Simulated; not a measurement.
# TbSi2Ag2, PBE: a self-consistent calculation at fixed positions

Program: an electronic-structure code (development build), plane waves with its own PAW datasets. The cell is disordered. It was generated, and needn't be a real material.

## Input

Lengths are in Å, energies in eV and positions fractional. Keys for the starting density, mixing and convergence are left out.

```yaml
crystal:
  lattice:
    - [4.486182, 0.627791, -0.819705]
    - [-0.251236, 4.435413, 0.617828]
    - [-0.913789, -0.300844, 5.092638]
  atoms:
    - { symbol: Tb, position: [0.366737, 0.3383, 0.130403] }
    - { symbol: Si, position: [0.995518, 0.245229, 0.443164] }
    - { symbol: Si, position: [0.761294, 0.390088, 0.735963] }
    - { symbol: Ag, position: [0.312154, 0.764977, 0.633086] }
    - { symbol: Ag, position: [0.885744, 0.877309, 0.011264] }
kpoints:
  mp_grid: { grid: [4, 4, 4], shift: [0.0, 0.5, 0.0] }
magnetization:
  spin_polarized: false
scf:
  occupations: { method: fermi_dirac }
  lower_state_search: "off"
hamiltonian:
  pseudopotentials: { kind: paw }
  xc: pbe
basis:
  ecutwfc: 420
```

## Result

- Free energy: -26391.4656 eV per cell, -5278.2931 eV per atom (its zero depends on the PAW datasets)
- Energy extrapolated to zero smearing: -26391.0578 eV per cell
- Valence electrons: 65
- k-points at the start of the run: 32
- Spin: not polarised

Electrons near each atom are the smooth valence density's integral over a sphere (radii in Å: Tb 1.40, Si 1.40, Ag 1.40). The spheres may overlap, only waves up to 11 Å⁻¹ are summed, and the values aren't ionic charges.

| Atom | Electrons |
|---|---|
| Tb 1 | 16.99 |
| Si 2 | 3.46 |
| Si 3 | 3.51 |
| Ag 4 | 18.20 |
| Ag 5 | 18.15 |

Long-wave Fourier components of the smooth valence density, as its integral over the cell times exp(-iG·r), in electrons:

| h k l | d, Å | Re | Im |
|---|---|---|---|
| 0 0 1 | 4.813 | 13.1 | 1.23 |
| 0 1 0 | 4.449 | 3.17 | 10.1 |
| 1 0 0 | 4.285 | -1.58 | -12.6 |
| 1 0 -1 | 3.998 | 5.40 | 10.4 |
| 0 1 1 | 3.473 | -12.7 | -1.50 |
| 1 1 0 | 3.241 | 10.2 | 16.5 |
| 0 1 -1 | 3.094 | 20.2 | -9.37 |
| 1 -1 -1 | 2.986 | 31.6 | 13.5 |
| 1 1 -1 | 2.961 | -22.5 | 13.9 |
| 1 -1 0 | 2.952 | 11.1 | 1.25 |
| 1 0 1 | 2.745 | 8.21 | 10.5 |
| 1 0 -2 | 2.524 | 25.7 | -1.88 |
| 1 1 1 | 2.479 | 4.21 | 30.2 |
| 0 0 2 | 2.407 | 8.51 | -21.0 |

This state isn't known to be the ground state.
